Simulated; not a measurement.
# Cm2Cl6, PBE: a self-consistent calculation at fixed positions

Program: an electronic-structure code (development build), plane waves with its own PAW datasets. The cell is strained, with displaced atoms. It was generated, and needn't be a real material.

## Input

Lengths are in Å, energies in eV and positions fractional. Keys for the starting density, mixing and convergence are left out.

```yaml
crystal:
  lattice:
    - [3.950553, 6.54751, -0.179339]
    - [-3.568131, 6.326719, -0.228404]
    - [0.027845, -0.133598, 4.022265]
  atoms:
    - { symbol: Cm, position: [0.302839, 0.368632, 0.254957] }
    - { symbol: Cm, position: [0.656321, 0.688461, 0.729866] }
    - { symbol: Cl, position: [0.383984, 0.934251, 0.232299] }
    - { symbol: Cl, position: [0.061425, 0.320719, 0.745009] }
    - { symbol: Cl, position: [0.666569, 0.398531, 0.246729] }
    - { symbol: Cl, position: [0.596304, 0.092065, 0.745821] }
    - { symbol: Cl, position: [0.904329, 0.715324, 0.235733] }
    - { symbol: Cl, position: [0.307138, 0.57974, 0.71149] }
kpoints:
  mp_grid: { grid: [3, 3, 5], shift: [0.5, 0.5, 0.5] }
magnetization:
  spin_polarized: false
scf:
  occupations: { method: fermi_dirac }
  lower_state_search: "off"
hamiltonian:
  pseudopotentials: { kind: paw }
  xc: pbe
basis:
  ecutwfc: 420
```

## Result

- Free energy: -38871.1252 eV per cell, -4858.8907 eV per atom (its zero depends on the PAW datasets)
- Energy extrapolated to zero smearing: -38870.3820 eV per cell
- Valence electrons: 78
- k-points at the start of the run: 23
- Spin: not polarised

Electrons near each atom are the smooth valence density's integral over a sphere (radii in Å: Cm 1.40, Cl 1.28). The spheres may overlap, only waves up to 11 Å⁻¹ are summed, and the values aren't ionic charges.

| Atom | Electrons |
|---|---|
| Cm 1 | 15.51 |
| Cm 2 | 15.36 |
| Cl 3 | 6.25 |
| Cl 4 | 6.23 |
| Cl 5 | 6.24 |
| Cl 6 | 6.25 |
| Cl 7 | 6.25 |
| Cl 8 | 6.41 |

Long-wave Fourier components of the smooth valence density, as its integral over the cell times exp(-iG·r), in electrons:

| h k l | d, Å | Re | Im |
|---|---|---|---|
| 1 0 0 | 6.656 | -17.5 | -1.57 |
| 1 1 0 | 6.418 | -19.2 | 2.49 |
| 0 1 0 | 6.319 | -19.3 | 1.68 |
| 0 0 1 | 4.016 | -2.31 | -0.22 |
| 2 1 0 | 3.817 | 13.3 | 1.08 |
| 1 -1 0 | 3.754 | 13.5 | 6.05 |
| 1 2 0 | 3.626 | 10.9 | -6.81 |
| 1 1 -1 | 3.509 | -12.4 | 1.58 |
| 1 0 -1 | 3.468 | 14.2 | 1.75 |
| 0 1 -1 | 3.462 | 12.5 | -2.78 |
| 1 0 1 | 3.409 | -11.8 | -1.54 |
| 2 0 0 | 3.328 | -11.1 | -2.93 |
| 0 1 1 | 3.321 | -8.47 | 1.11 |
| 1 1 1 | 3.308 | 11.7 | -1.61 |

This state isn't known to be the ground state.
